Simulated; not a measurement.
# KSi3Pd, a composed functional: a self-consistent calculation at fixed positions

Program: an electronic-structure code (development build), plane waves with its own PAW datasets. The cell is a known structure type with other elements put in, at an estimated volume. It was generated, and needn't be a real material.

## Input

Lengths are in Å, energies in eV and positions fractional. Keys for the starting density, mixing and convergence are left out.

```yaml
crystal:
  lattice:
    - [0.0, 4.50582759, 0.0]
    - [4.50582759, 0.0, 0.0]
    - [2.25291429, 2.25291429, -5.7279786]
  atoms:
    - { symbol: K, position: [0.626, 0.626, 0.748] }
    - { symbol: Si, position: [0.752, 0.252, 0.496] }
    - { symbol: Si, position: [0.252, 0.752, 0.496] }
    - { symbol: Pd, position: [0.0, 0.0, 0.0] }
    - { symbol: Si, position: [0.391, 0.391, 0.218] }
kpoints:
  mp_grid: { grid: [4, 4, 3], shift: [0.5, 0.5, 0.5] }
magnetization:
  spin_polarized: false
scf:
  occupations: { method: fermi_dirac, width: 0.0668 }
  lower_state_search: "off"
hamiltonian:
  pseudopotentials: { kind: paw }
  xc: { exchange: r2scan, correlation: pbe }
basis:
  ecutwfc: 500
```

## Result

- Free energy: -10437.3824 eV per cell, -2087.4765 eV per atom (its zero depends on the PAW datasets)
- Energy extrapolated to zero smearing: -10437.3610 eV per cell
- Valence electrons: 39
- k-points at the start of the run: 16
- Spin: not polarised

Electrons near each atom are the smooth valence density's integral over a sphere (radii in Å: K 1.40, Si 1.40, Pd 1.40). The spheres may overlap, only waves up to 11 Å⁻¹ are summed, and the values aren't ionic charges.

| Atom | Electrons |
|---|---|
| K 1 | 8.18 |
| Si 2 | 2.92 |
| Si 3 | 2.92 |
| Pd 4 | 16.93 |
| Si 5 | 2.93 |

Long-wave Fourier components of the smooth valence density, as its integral over the cell times exp(-iG·r), in electrons:

| h k l | d, Å | Re | Im |
|---|---|---|---|
| 0 0 1 | 5.728 | 10.8 | 4.55 |
| 0 1 0 | 4.193 | 8.23 | 3.30 |
| 0 1 1 | 4.193 | 8.23 | -3.30 |
| 1 0 0 | 4.193 | 8.23 | 3.30 |
| 1 0 1 | 4.193 | 8.23 | -3.30 |
| 1 1 1 | 3.186 | 16.4 | 0.00 |
| 1 -1 0 | 3.186 | 16.4 | 0.00 |
| 0 1 2 | 2.913 | 15.4 | -2.58 |
| 0 1 -1 | 2.913 | 15.3 | 2.58 |
| 1 0 2 | 2.913 | 15.4 | -2.58 |
| 1 0 -1 | 2.913 | 15.3 | 2.58 |
| 0 0 2 | 2.864 | 7.43 | -0.49 |
| 1 1 0 | 2.784 | 12.7 | -3.87 |
| 1 1 2 | 2.784 | 12.7 | 3.87 |

This state isn't known to be the ground state.
